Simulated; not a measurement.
# Ce2Os4, a composed functional: a self-consistent calculation at fixed positions

Program: an electronic-structure code (development build), plane waves with its own PAW datasets. The cell matches entry 1524182 of the Crystallography Open Database, at 1.001 times its volume per atom.

## Input

Lengths are in Å, energies in eV and positions fractional. Keys for the starting density, mixing and convergence are left out.

```yaml
crystal:
  lattice:
    - [0.0, 3.789816, 3.789816]
    - [3.789816, 0.0, 3.789816]
    - [3.789816, 3.789816, 0.0]
  atoms:
    - { symbol: Ce, position: [0.0, 0.0, 0.0] }
    - { symbol: Ce, position: [0.25, 0.25, 0.25] }
    - { symbol: Os, position: [0.625, 0.625, 0.625] }
    - { symbol: Os, position: [0.125, 0.625, 0.625] }
    - { symbol: Os, position: [0.625, 0.625, 0.125] }
    - { symbol: Os, position: [0.625, 0.125, 0.625] }
kpoints:
  mp_grid: { grid: [4, 4, 4], shift: [0.0, 0.0, 0.0] }
magnetization:
  spin_polarized: false
scf:
  occupations: { method: fermi_dirac }
  lower_state_search: "off"
hamiltonian:
  pseudopotentials: { kind: paw }
  xc: { exchange: b88, correlation: lda }
basis:
  ecutwfc: 420
```

## Result

- Free energy: -59380.6986 eV per cell, -9896.7831 eV per atom (its zero depends on the PAW datasets)
- Energy extrapolated to zero smearing: -59380.5633 eV per cell
- Valence electrons: 88
- k-points at the start of the run: 8
- Spin: not polarised

Electrons near each atom are the smooth valence density's integral over a sphere (radii in Å: Ce 1.40, Os 1.40). The spheres may overlap, only waves up to 11 Å⁻¹ are summed, and the values aren't ionic charges.

| Atom | Electrons |
|---|---|
| Ce 1 | 9.56 |
| Ce 2 | 9.56 |
| Os 3 | 15.08 |
| Os 4 | 15.08 |
| Os 5 | 15.08 |
| Os 6 | 15.08 |

Long-wave Fourier components of the smooth valence density, as its integral over the cell times exp(-iG·r), in electrons:

| h k l | d, Å | Re | Im |
|---|---|---|---|
| 0 0 1 | 4.376 | -9.72 | 9.72 |
| 0 1 0 | 4.376 | -9.72 | 9.72 |
| 1 0 0 | 4.376 | -9.72 | 9.72 |
| 1 1 1 | 4.376 | -9.72 | -9.72 |
| 0 1 -1 | 2.680 | 7.24 | 0.00 |
| 1 0 -1 | 2.680 | 7.24 | 0.00 |
| 1 1 2 | 2.680 | 7.24 | 0.00 |
| 1 2 1 | 2.680 | 7.24 | 0.00 |
| 1 -1 0 | 2.680 | 7.24 | 0.00 |
| 2 1 1 | 2.680 | 7.24 | 0.00 |
| 0 1 2 | 2.285 | 11.6 | 11.6 |
| 0 2 1 | 2.285 | 11.6 | 11.6 |
| 1 0 2 | 2.285 | 11.6 | 11.6 |
| 1 1 -1 | 2.285 | 11.6 | -11.6 |

This state isn't known to be the ground state.
